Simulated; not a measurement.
# Pd2Cs2O2, r2SCAN: a self-consistent calculation at fixed positions

Program: an electronic-structure code (development build), plane waves with its own PAW datasets. The cell is a known structure type with other elements put in, at an estimated volume. It was generated, and needn't be a real material.

## Input

Lengths are in Å, energies in eV and positions fractional. Keys for the starting density, mixing and convergence are left out.

```yaml
crystal:
  lattice:
    - [3.745813, 0.0, 0.0]
    - [0.0, 3.745813, 0.0]
    - [0.0, 0.0, 8.595478]
  atoms:
    - { symbol: Pd, position: [0.25, 0.25, 0.649] }
    - { symbol: Pd, position: [0.75, 0.75, 0.351] }
    - { symbol: Cs, position: [0.25, 0.25, 0.206] }
    - { symbol: Cs, position: [0.75, 0.75, 0.794] }
    - { symbol: O, position: [0.75, 0.25, 0.0] }
    - { symbol: O, position: [0.25, 0.75, 0.0] }
kpoints:
  mp_grid: { grid: [5, 5, 2], shift: [0.5, 0.5, 0.5] }
magnetization:
  spin_polarized: false
scf:
  occupations: { method: fermi_dirac }
  lower_state_search: "off"
hamiltonian:
  pseudopotentials: { kind: paw }
  xc: r2scan
basis:
  ecutwfc: 500
```

## Result

- Free energy: -26470.9684 eV per cell, -4411.8281 eV per atom (its zero depends on the PAW datasets)
- Energy extrapolated to zero smearing: -26470.8745 eV per cell
- Valence electrons: 66
- k-points at the start of the run: 6
- Spin: not polarised

Electrons near each atom are the smooth valence density's integral over a sphere (radii in Å: Pd 1.40, Cs 1.40, O 0.95). The spheres may overlap, only waves up to 11 Å⁻¹ are summed, and the values aren't ionic charges.

| Atom | Electrons |
|---|---|
| Pd 1 | 17.11 |
| Pd 2 | 17.11 |
| Cs 3 | 6.79 |
| Cs 4 | 6.79 |
| O 5 | 5.42 |
| O 6 | 5.42 |

Long-wave Fourier components of the smooth valence density, as its integral over the cell times exp(-iG·r), in electrons:

| h k l | d, Å | Re | Im |
|---|---|---|---|
| 0 0 1 | 8.595 | -4.18 | 0.00 |
| 0 0 2 | 4.298 | -6.66 | 0.00 |
| 0 1 1 | 3.434 | 13.5 | 0.00 |
| 0 1 -1 | 3.434 | -13.5 | 0.00 |
| 1 0 1 | 3.434 | 13.5 | 0.00 |
| 1 0 -1 | 3.434 | -13.5 | 0.00 |
| 0 0 3 | 2.865 | 26.3 | 0.00 |
| 0 1 2 | 2.824 | -23.9 | 0.00 |
| 0 1 -2 | 2.824 | 23.9 | 0.00 |
| 1 0 2 | 2.824 | -23.9 | 0.00 |
| 1 0 -2 | 2.824 | 23.9 | 0.00 |
| 1 1 0 | 2.649 | -17.3 | 0.00 |
| 1 -1 0 | 2.649 | 17.3 | 0.00 |
| 1 1 1 | 2.531 | 18.8 | 0.00 |

This state isn't known to be the ground state.
